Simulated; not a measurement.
# Cl8C2H, a composed functional: a self-consistent calculation at fixed positions

Program: an electronic-structure code (development build), plane waves with its own PAW datasets. The cell is a crystal's, with a point defect. It was generated, and needn't be a real material.

## Input

Lengths are in Å, energies in eV and positions fractional. Keys for the starting density, mixing and convergence are left out.

```yaml
crystal:
  lattice:
    - [-0.074699, 5.639723, 0.023448]
    - [5.600834, -2.892788, -0.118976]
    - [0.295688, 2.778349, -9.65402]
  atoms:
    - { symbol: Cl, position: [0.097468, 0.802182, 0.60407] }
    - { symbol: Cl, position: [0.882667, 0.665899, 0.903139] }
    - { symbol: Cl, position: [0.900911, 0.20159, 0.415223] }
    - { symbol: Cl, position: [0.12571, 0.328925, 0.098179] }
    - { symbol: C, position: [0.161472, 0.256062, 0.267159] }
    - { symbol: C, position: [0.821497, 0.74697, 0.7523] }
    - { symbol: Cl, position: [0.518706, 0.526687, 0.284857] }
    - { symbol: Cl, position: [0.241615, 0.999326, 0.223769] }
    - { symbol: Cl, position: [0.548545, 0.514252, 0.701549] }
    - { symbol: Cl, position: [0.736858, 0.996434, 0.783549] }
    - { symbol: H, position: [0.34911, 0.127979, 0.873729] }
kpoints:
  mp_grid: { grid: [4, 3, 2], shift: [0.0, 0.0, 0.0] }
magnetization:
  spin_polarized: false
scf:
  occupations: { method: fermi_dirac, width: 0.1071 }
  lower_state_search: "off"
hamiltonian:
  pseudopotentials: { kind: paw }
  xc: { exchange: { b88: 0.2, rpbe: 0.8 }, correlation: pbe }
basis:
  ecutwfc: 420
```

## Result

- Free energy: -9184.1428 eV per cell, -834.9221 eV per atom (its zero depends on the PAW datasets)
- Energy extrapolated to zero smearing: -9184.0752 eV per cell
- Valence electrons: 65
- k-points at the start of the run: 14
- Spin: not polarised

Electrons near each atom are the smooth valence density's integral over a sphere (radii in Å: Cl 1.28, C 1.06, H 0.66). The spheres may overlap, only waves up to 11 Å⁻¹ are summed, and the values aren't ionic charges.

| Atom | Electrons |
|---|---|
| Cl 1 | 6.38 |
| Cl 2 | 6.28 |
| Cl 3 | 6.38 |
| Cl 4 | 6.21 |
| C 5 | 3.86 |
| C 6 | 4.17 |
| Cl 7 | 6.16 |
| Cl 8 | 6.24 |
| Cl 9 | 6.42 |
| Cl 10 | 6.28 |
| H 11 | 0.45 |

Long-wave Fourier components of the smooth valence density, as its integral over the cell times exp(-iG·r), in electrons:

| h k l | d, Å | Re | Im |
|---|---|---|---|
| 0 0 1 | 9.657 | -0.68 | 1.10 |
| 0 1 0 | 5.555 | -1.51 | 0.91 |
| 1 -1 0 | 4.952 | 15.5 | -1.60 |
| 0 1 1 | 4.931 | -18.2 | 0.60 |
| 1 -1 1 | 4.877 | 7.98 | -1.49 |
| 1 0 1 | 4.839 | -15.6 | -1.27 |
| 0 0 2 | 4.829 | -17.5 | 0.70 |
| 1 0 0 | 4.798 | 8.09 | 1.52 |
| 0 1 -1 | 4.708 | 14.3 | -0.81 |
| 1 -1 -1 | 4.051 | -3.73 | 0.19 |
| 1 0 2 | 3.971 | -2.22 | -1.10 |
| 1 -1 2 | 3.929 | -15.7 | 0.85 |
| 1 0 -1 | 3.904 | 15.5 | -0.44 |
| 0 1 2 | 3.745 | 0.41 | -0.87 |

This state isn't known to be the ground state.
